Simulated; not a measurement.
# Si2Ir2Tb, PBE: a self-consistent calculation at fixed positions

Program: an electronic-structure code (development build), plane waves with its own PAW datasets. The cell is strained, with displaced atoms. It was generated, and needn't be a real material.

## Input

Lengths are in Å, energies in eV and positions fractional. Keys for the starting density, mixing and convergence are left out.

```yaml
crystal:
  lattice:
    - [0.021922, 3.975003, -0.054384]
    - [3.769726, 0.021922, -0.034428]
    - [1.938177, 2.065366, -5.041281]
  atoms:
    - { symbol: Si, position: [0.363442, 0.392767, 0.294033] }
    - { symbol: Si, position: [0.602722, 0.544975, 0.746269] }
    - { symbol: Ir, position: [0.723397, 0.195663, 0.500357] }
    - { symbol: Ir, position: [0.258779, 0.7484, 0.526294] }
    - { symbol: Tb, position: [0.023637, 0.974626, 0.993547] }
kpoints:
  mp_grid: { grid: [5, 5, 4], shift: [0.5, 0.5, 0.5] }
magnetization:
  spin_polarized: false
scf:
  occupations: { method: fermi_dirac }
  lower_state_search: "off"
hamiltonian:
  pseudopotentials: { kind: paw }
  xc: pbe
basis:
  ecutwfc: 420
```

## Result

- Free energy: -35082.8085 eV per cell, -7016.5617 eV per atom (its zero depends on the PAW datasets)
- Energy extrapolated to zero smearing: -35082.4149 eV per cell
- Valence electrons: 61
- k-points at the start of the run: 50
- Spin: not polarised

Electrons near each atom are the smooth valence density's integral over a sphere (radii in Å: Si 1.40, Ir 1.40, Tb 1.40). The spheres may overlap, only waves up to 11 Å⁻¹ are summed, and the values aren't ionic charges.

| Atom | Electrons |
|---|---|
| Si 1 | 4.84 |
| Si 2 | 4.73 |
| Ir 3 | 16.86 |
| Ir 4 | 16.89 |
| Tb 5 | 17.05 |

Long-wave Fourier components of the smooth valence density, as the integral over the cell of the density times exp(-iG·r), in electrons:

| h k l | d, Å | Re | Im |
|---|---|---|---|
| 0 0 1 | 4.995 | -12.8 | 3.04 |
| 1 0 1 | 3.727 | 16.0 | -1.57 |
| 1 0 0 | 3.659 | 8.05 | -2.43 |
| 0 1 1 | 3.547 | 6.22 | 2.02 |
| 0 1 0 | 3.506 | 13.7 | 2.16 |
| 1 1 1 | 2.750 | -4.66 | -1.71 |
| 1 -1 0 | 2.720 | -6.10 | -1.24 |
| 1 0 2 | 2.587 | 6.91 | -0.37 |
| 1 0 -1 | 2.519 | 11.3 | -1.59 |
| 0 1 2 | 2.517 | 16.1 | 2.35 |
| 0 0 2 | 2.498 | 24.4 | -1.55 |
| 0 1 -1 | 2.474 | 9.13 | 1.04 |
| 1 1 2 | 2.441 | 23.1 | 1.76 |
| 1 -1 1 | 2.395 | 24.1 | -5.59 |

This state isn't known to be the ground state. Spin polarisation was switched off, and a magnetic state may lie much lower.
